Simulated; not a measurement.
# Ag2S4Fe, a composed functional: a self-consistent calculation at fixed positions

Program: an electronic-structure code (development build), plane waves with its own PAW datasets. The cell is a crystal's, with a point defect. It was generated, and needn't be a real material.

## Input

Lengths are in Å, energies in eV and positions fractional. Keys for the starting density, mixing and convergence are left out.

```yaml
crystal:
  lattice:
    - [-0.008433, 5.714575, 0.000732]
    - [5.712745, -0.008433, 0.008266]
    - [2.844635, 2.852405, -5.203899]
  atoms:
    - { symbol: Ag, position: [0.018356, 0.955743, 0.044421] }
    - { symbol: Ag, position: [0.774763, 0.24682, 0.498504] }
    - { symbol: S, position: [0.318565, 0.392153, 0.763107] }
    - { symbol: S, position: [0.569149, 0.154633, 0.248531] }
    - { symbol: S, position: [0.907365, 0.842295, 0.735234] }
    - { symbol: S, position: [0.093672, 0.575759, 0.290176] }
    - { symbol: Fe, position: [0.504557, 0.539447, 0.961421] }
kpoints:
  mp_grid: { grid: [4, 4, 4], shift: [0.0, 0.5, 0.0] }
magnetization:
  spin_polarized: false
scf:
  occupations: { method: fermi_dirac }
  lower_state_search: "off"
hamiltonian:
  pseudopotentials: { kind: paw }
  xc: { exchange: { rpw86: 0.71, slater: 0.29 }, correlation: pbesol }
basis:
  ecutwfc: 420
```

## Result

- Free energy: -23233.7282 eV per cell, -3319.1040 eV per atom (its zero depends on the PAW datasets)
- Energy extrapolated to zero smearing: -23233.6015 eV per cell
- Valence electrons: 78
- k-points at the start of the run: 32
- Spin: not polarised

Electrons near each atom are the smooth valence density's integral over a sphere (radii in Å: Ag 1.40, S 1.32, Fe 1.40). The spheres may overlap, only waves up to 11 Å⁻¹ are summed, and the values aren't ionic charges.

| Atom | Electrons |
|---|---|
| Ag 1 | 18.10 |
| Ag 2 | 18.25 |
| S 3 | 5.10 |
| S 4 | 5.04 |
| S 5 | 5.12 |
| S 6 | 5.54 |
| Fe 7 | 15.38 |

Long-wave Fourier components of the smooth valence density, as its integral over the cell times exp(-iG·r), in electrons:

| h k l | d, Å | Re | Im |
|---|---|---|---|
| 0 0 1 | 5.208 | 11.9 | -1.22 |
| 0 1 0 | 5.015 | -0.13 | -8.98 |
| 1 0 0 | 5.011 | 6.16 | 12.2 |
| 1 0 1 | 5.010 | -1.42 | -22.6 |
| 0 1 1 | 5.003 | -0.34 | 15.3 |
| 1 -1 0 | 4.046 | 11.6 | -1.66 |
| 1 1 1 | 4.034 | 12.8 | 0.34 |
| 1 -1 1 | 3.198 | 33.1 | 5.26 |
| 1 1 0 | 3.193 | 34.6 | 7.99 |
| 1 -1 -1 | 3.192 | 39.5 | -14.4 |
| 1 1 2 | 3.186 | 37.8 | -15.3 |
| 0 1 -1 | 2.971 | 2.34 | 23.5 |
| 1 0 -1 | 2.968 | -1.98 | -8.44 |
| 1 0 2 | 2.967 | 2.07 | 1.11 |

This state isn't known to be the ground state.
